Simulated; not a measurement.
# Yb2Cr2O8, r2SCAN: a self-consistent calculation at fixed positions

Program: an electronic-structure code (development build), plane waves with its own PAW datasets. The cell matches entry 1008141 of the Crystallography Open Database, at 0.979 times its volume per atom.

## Input

Lengths are in Å, energies in eV and positions fractional. Keys for the starting density, mixing and convergence are left out.

```yaml
crystal:
  lattice:
    - [-3.50392508, 3.50392508, 3.08591645]
    - [3.50392508, -3.50392508, 3.08591645]
    - [3.50392508, 3.50392508, -3.08591645]
  symmetry: { detect: false, time_reversal: true }
  atoms:
    - { symbol: Yb, position: [0.0, 0.0, 0.0], spin: 1.0 }
    - { symbol: Yb, position: [0.75, 0.25, 0.5], spin: 1.0 }
    - { symbol: Cr, position: [0.5, 0.5, 0.0], spin: 3.0 }
    - { symbol: Cr, position: [0.25, 0.75, 0.5], spin: 3.0 }
    - { symbol: O, position: [0.514, 0.332, 0.182] }
    - { symbol: O, position: [0.082, 0.4, 0.318] }
    - { symbol: O, position: [0.15, 0.332, 0.818] }
    - { symbol: O, position: [0.082, 0.764, 0.682] }
    - { symbol: O, position: [0.236, 0.918, 0.318] }
    - { symbol: O, position: [0.668, 0.486, 0.818] }
    - { symbol: O, position: [0.6, 0.918, 0.682] }
    - { symbol: O, position: [0.668, 0.85, 0.182] }
kpoints:
  mp_grid: { grid: [4, 4, 4], shift: [0.5, 0.5, 0.5] }
magnetization:
  spin_polarized: true
scf:
  occupations: { method: fermi_dirac }
  lower_state_search: standard
hamiltonian:
  pseudopotentials: { kind: paw }
  xc: r2scan
basis:
  ecutwfc: 500
```

## Result

- Free energy: -38936.9480 eV per cell, -3244.7457 eV per atom (its zero depends on the PAW datasets)
- Energy extrapolated to zero smearing: -38936.8371 eV per cell
- Valence electrons: 124
- k-points at the start of the run: 32
- Spin: collinear
- Total spin moment of the cell: about 0.0 μB

Electrons near each atom are the smooth valence density's integral over a sphere (radii in Å: Yb 1.40, Cr 1.40, O 0.95). The spheres may overlap, only waves up to 11 Å⁻¹ are summed, and the values aren't ionic charges. The spin moments are the program's own, from other spheres that don't overlap.

| Atom | Electrons | Spin moment, μB |
|---|---|---|
| Yb 1 | 22.06 | 0.61 |
| Yb 2 | 22.06 | 0.61 |
| Cr 3 | 16.93 | -0.50 |
| Cr 4 | 16.93 | -0.50 |
| O 5 | 5.80 | 0.01 |
| O 6 | 5.80 | 0.01 |
| O 7 | 5.80 | 0.01 |
| O 8 | 5.80 | 0.01 |
| O 9 | 5.80 | 0.01 |
| O 10 | 5.80 | 0.01 |
| O 11 | 5.80 | 0.01 |
| O 12 | 5.80 | 0.01 |

Long-wave Fourier components of the smooth valence density, as its integral over the cell times exp(-iG·r), in electrons:

| h k l | d, Å | Re | Im |
|---|---|---|---|
| 0 1 0 | 4.632 | 6.47 | -6.47 |
| 0 1 -1 | 4.632 | 6.47 | 6.47 |
| 1 0 0 | 4.632 | 6.47 | 6.47 |
| 1 0 -1 | 4.632 | 6.47 | -6.47 |
| 1 -1 1 | 3.504 | 62.2 | 0.00 |
| 1 -1 -1 | 3.504 | 62.2 | 0.00 |
| 2 0 -1 | 2.619 | 39.7 | 0.00 |
| 0 2 -1 | 2.619 | 39.7 | 0.00 |
| 1 1 0 | 2.619 | 39.7 | 0.00 |
| 1 1 -2 | 2.619 | 39.7 | 0.00 |
| 0 0 2 | 2.478 | 24.7 | 0.00 |
| 2 -2 0 | 2.478 | 24.7 | 0.00 |
| 0 2 0 | 2.316 | 0.00 | 20.8 |
| 0 2 -2 | 2.316 | 0.00 | -20.8 |

This state isn't known to be the ground state.
